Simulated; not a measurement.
# Hg6Si2O7, PBE: a self-consistent calculation at fixed positions

Program: an electronic-structure code (development build), plane waves with its own PAW datasets. The cell is strained, with displaced atoms. It was generated, and needn't be a real material.

## Input

Lengths are in Å, energies in eV and positions fractional. Keys for the starting density, mixing and convergence are left out.

```yaml
crystal:
  lattice:
    - [5.860671, 3.930142, -0.033369]
    - [5.776441, -3.801186, 0.015632]
    - [2.204223, 0.059851, -5.471692]
  atoms:
    - { symbol: Hg, position: [0.122124, 0.097122, 0.956629] }
    - { symbol: Hg, position: [0.875277, 0.908079, 0.023146] }
    - { symbol: Hg, position: [0.381769, 0.874943, 0.407806] }
    - { symbol: Hg, position: [0.132721, 0.642577, 0.571369] }
    - { symbol: Hg, position: [0.646376, 0.108166, 0.586894] }
    - { symbol: Hg, position: [0.87691, 0.345916, 0.411291] }
    - { symbol: Si, position: [0.632874, 0.661909, 0.897885] }
    - { symbol: Si, position: [0.338032, 0.351895, 0.093429] }
    - { symbol: O, position: [0.292455, 0.284354, 0.897896] }
    - { symbol: O, position: [0.697535, 0.681788, 0.120303] }
    - { symbol: O, position: [0.458588, 0.153373, 0.284587] }
    - { symbol: O, position: [0.858154, 0.54235, 0.731348] }
    - { symbol: O, position: [0.523707, 0.85412, 0.721794] }
    - { symbol: O, position: [0.126846, 0.470877, 0.290242] }
    - { symbol: O, position: [0.495735, 0.47789, 0.987659] }
kpoints:
  mp_grid: { grid: [3, 3, 4], shift: [0.0, 0.0, 0.5] }
magnetization:
  spin_polarized: false
scf:
  occupations: { method: fermi_dirac, width: 0.0189 }
  lower_state_search: "off"
hamiltonian:
  pseudopotentials: { kind: paw }
  xc: pbe
basis:
  ecutwfc: 420
```

## Result

- Free energy: -88123.4474 eV per cell, -5874.8965 eV per atom (its zero depends on the PAW datasets)
- Energy extrapolated to zero smearing: -88123.4474 eV per cell
- Valence electrons: 170
- k-points at the start of the run: 18
- Spin: not polarised

Electrons near each atom are the smooth valence density's integral over a sphere (radii in Å: Hg 1.40, Si 1.40, O 0.95). The spheres may overlap, only waves up to 11 Å⁻¹ are summed, and the values aren't ionic charges.

| Atom | Electrons |
|---|---|
| Hg 1 | 18.78 |
| Hg 2 | 18.63 |
| Hg 3 | 18.70 |
| Hg 4 | 18.60 |
| Hg 5 | 18.67 |
| Hg 6 | 18.64 |
| Si 7 | 7.56 |
| Si 8 | 8.08 |
| O 9 | 5.92 |
| O 10 | 5.81 |
| O 11 | 5.82 |
| O 12 | 5.79 |
| O 13 | 5.91 |
| O 14 | 5.79 |
| O 15 | 5.97 |

Long-wave Fourier components of the smooth valence density, as the integral over the cell of the density times exp(-iG·r), in electrons:

| h k l | d, Å | Re | Im |
|---|---|---|---|
| 1 0 0 | 6.330 | 10.2 | 0.75 |
| 0 1 0 | 6.237 | 17.6 | -0.58 |
| 0 0 1 | 5.468 | -11.5 | 0.25 |
| 1 1 0 | 5.393 | -9.79 | -0.71 |
| 1 1 1 | 4.856 | -12.2 | 0.02 |
| 1 0 1 | 4.709 | 9.75 | 0.50 |
| 0 1 1 | 4.610 | 9.80 | 0.67 |
| 1 -1 0 | 3.865 | -20.1 | 5.06 |
| 0 1 -1 | 3.746 | 15.4 | -4.75 |
| 1 0 -1 | 3.734 | 12.9 | -0.98 |
| 2 1 1 | 3.377 | -7.79 | -5.68 |
| 1 2 1 | 3.313 | -0.58 | 0.62 |
| 2 1 0 | 3.280 | 0.41 | 3.15 |
| 1 1 -1 | 3.275 | 14.4 | -1.73 |

This state isn't known to be the ground state.
